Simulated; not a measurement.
# SbBa2S6Dy, r2SCAN: a self-consistent calculation at fixed positions

Program: an electronic-structure code (development build), plane waves with its own PAW datasets. The cell is a known structure type with other elements put in, at an estimated volume. It was generated, and needn't be a real material.

## Input

Lengths are in Å, energies in eV and positions fractional. Keys for the starting density, mixing and convergence are left out.

```yaml
crystal:
  lattice:
    - [0.0, 4.830687, 4.830687]
    - [4.830687, 0.0, 4.830687]
    - [4.830687, 4.830687, 0.0]
  atoms:
    - { symbol: Sb, position: [0.0, 0.0, 0.0] }
    - { symbol: Ba, position: [0.25, 0.25, 0.25] }
    - { symbol: Ba, position: [0.75, 0.75, 0.75] }
    - { symbol: S, position: [0.765, 0.235, 0.235] }
    - { symbol: S, position: [0.235, 0.765, 0.235] }
    - { symbol: S, position: [0.235, 0.765, 0.765] }
    - { symbol: S, position: [0.765, 0.235, 0.765] }
    - { symbol: S, position: [0.235, 0.235, 0.765] }
    - { symbol: S, position: [0.765, 0.765, 0.235] }
    - { symbol: Dy, position: [0.5, 0.5, 0.5] }
kpoints:
  mp_grid: { grid: [3, 3, 3], shift: [0.0, 0.0, 0.0] }
magnetization:
  spin_polarized: false
scf:
  occupations: { method: fermi_dirac, width: 0.129 }
  lower_state_search: standard
hamiltonian:
  pseudopotentials: { kind: paw }
  xc: r2scan
basis:
  ecutwfc: 500
```

## Result

- Free energy: -34489.7354 eV per cell, -3448.9735 eV per atom (its zero depends on the PAW datasets)
- Energy extrapolated to zero smearing: -34489.5491 eV per cell
- Valence electrons: 91
- k-points at the start of the run: 14 (the crystal's symmetry wasn't imposed)
- Spin: not polarised

Electrons near each atom are the smooth valence density's integral over a sphere (radii in Å: Sb 1.40, Ba 1.40, S 1.32, Dy 1.40). The spheres may overlap, only waves up to 11 Å⁻¹ are summed, and the values aren't ionic charges.

| Atom | Electrons |
|---|---|
| Sb 1 | 13.94 |
| Ba 2 | 7.31 |
| Ba 3 | 7.31 |
| S 4 | 5.61 |
| S 5 | 5.61 |
| S 6 | 5.61 |
| S 7 | 5.61 |
| S 8 | 5.61 |
| S 9 | 5.61 |
| Dy 10 | 18.07 |

Long-wave Fourier components of the smooth valence density, as its integral over the cell times exp(-iG·r), in electrons:

| h k l | d, Å | Re | Im |
|---|---|---|---|
| 0 0 1 | 5.578 | -1.90 | 0.00 |
| 0 1 0 | 5.578 | -1.90 | 0.00 |
| 1 0 0 | 5.578 | -1.89 | 0.00 |
| 1 1 1 | 5.578 | -1.89 | 0.00 |
| 0 1 1 | 4.831 | 24.5 | 0.00 |
| 1 0 1 | 4.831 | 24.5 | 0.00 |
| 1 1 0 | 4.831 | 24.5 | 0.00 |
| 1 1 2 | 3.416 | 25.3 | 0.00 |
| 1 -1 0 | 3.416 | 25.3 | 0.00 |
| 0 1 -1 | 3.416 | 25.3 | 0.00 |
| 1 0 -1 | 3.416 | 25.3 | 0.00 |
| 1 2 1 | 3.416 | 25.3 | 0.00 |
| 2 1 1 | 3.416 | 25.3 | 0.00 |
| 0 2 1 | 2.913 | -4.21 | 0.00 |

This state isn't known to be the ground state.
